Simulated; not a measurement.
# NaBa2RhAs6, r2SCAN: a self-consistent calculation at fixed positions

Program: an electronic-structure code (development build), plane waves with its own PAW datasets. The cell is a known structure type with other elements put in, at an estimated volume. It was generated, and needn't be a real material.

## Input

Lengths are in Å, energies in eV and positions fractional. Keys for the starting density, mixing and convergence are left out.

```yaml
crystal:
  lattice:
    - [0.0, 4.782334, 4.782334]
    - [4.782334, 0.0, 4.782334]
    - [4.782334, 4.782334, 0.0]
  atoms:
    - { symbol: Na, position: [0.5, 0.5, 0.5] }
    - { symbol: Ba, position: [0.25, 0.25, 0.25] }
    - { symbol: Ba, position: [0.75, 0.75, 0.75] }
    - { symbol: Rh, position: [0.0, 0.0, 0.0] }
    - { symbol: As, position: [0.776, 0.224, 0.224] }
    - { symbol: As, position: [0.224, 0.776, 0.224] }
    - { symbol: As, position: [0.224, 0.776, 0.776] }
    - { symbol: As, position: [0.776, 0.224, 0.776] }
    - { symbol: As, position: [0.224, 0.224, 0.776] }
    - { symbol: As, position: [0.776, 0.776, 0.224] }
kpoints:
  mp_grid: { grid: [3, 3, 3], shift: [0.0, 0.0, 0.0] }
magnetization:
  spin_polarized: false
scf:
  occupations: { method: fermi_dirac, width: 0.0199 }
  lower_state_search: "off"
hamiltonian:
  pseudopotentials: { kind: paw }
  xc: r2scan
basis:
  ecutwfc: 500
```

## Result

- Free energy: -49018.7131 eV per cell, -4901.8713 eV per atom (its zero depends on the PAW datasets)
- Energy extrapolated to zero smearing: -49018.7102 eV per cell
- Valence electrons: 136
- k-points at the start of the run: 4
- Spin: not polarised

Electrons near each atom are the smooth valence density's integral over a sphere (radii in Å: Na 1.40, Ba 1.40, Rh 1.40, As 1.40). The spheres may overlap, only waves up to 11 Å⁻¹ are summed, and the values aren't ionic charges.

| Atom | Electrons |
|---|---|
| Na 1 | 8.64 |
| Ba 2 | 7.38 |
| Ba 3 | 7.38 |
| Rh 4 | 18.20 |
| As 5 | 14.35 |
| As 6 | 14.35 |
| As 7 | 14.35 |
| As 8 | 14.35 |
| As 9 | 14.35 |
| As 10 | 14.35 |

Long-wave Fourier components of the smooth valence density, as its integral over the cell times exp(-iG·r), in electrons:

| h k l | d, Å | Re | Im |
|---|---|---|---|
| 0 0 1 | 5.522 | 19.4 | 0.00 |
| 0 1 0 | 5.522 | 19.4 | 0.00 |
| 1 0 0 | 5.522 | 19.4 | 0.00 |
| 1 1 1 | 5.522 | 19.4 | 0.00 |
| 0 1 1 | 4.782 | 35.8 | 0.00 |
| 1 0 1 | 4.782 | 35.8 | 0.00 |
| 1 1 0 | 4.782 | 35.8 | 0.00 |
| 1 2 1 | 3.382 | 7.57 | 0.00 |
| 2 1 1 | 3.382 | 7.57 | 0.00 |
| 0 1 -1 | 3.382 | 7.57 | 0.00 |
| 1 0 -1 | 3.382 | 7.57 | 0.00 |
| 1 1 2 | 3.382 | 7.57 | 0.00 |
| 1 -1 0 | 3.382 | 7.57 | 0.00 |
| 1 2 2 | 2.884 | 1.08 | 0.00 |

This state isn't known to be the ground state.
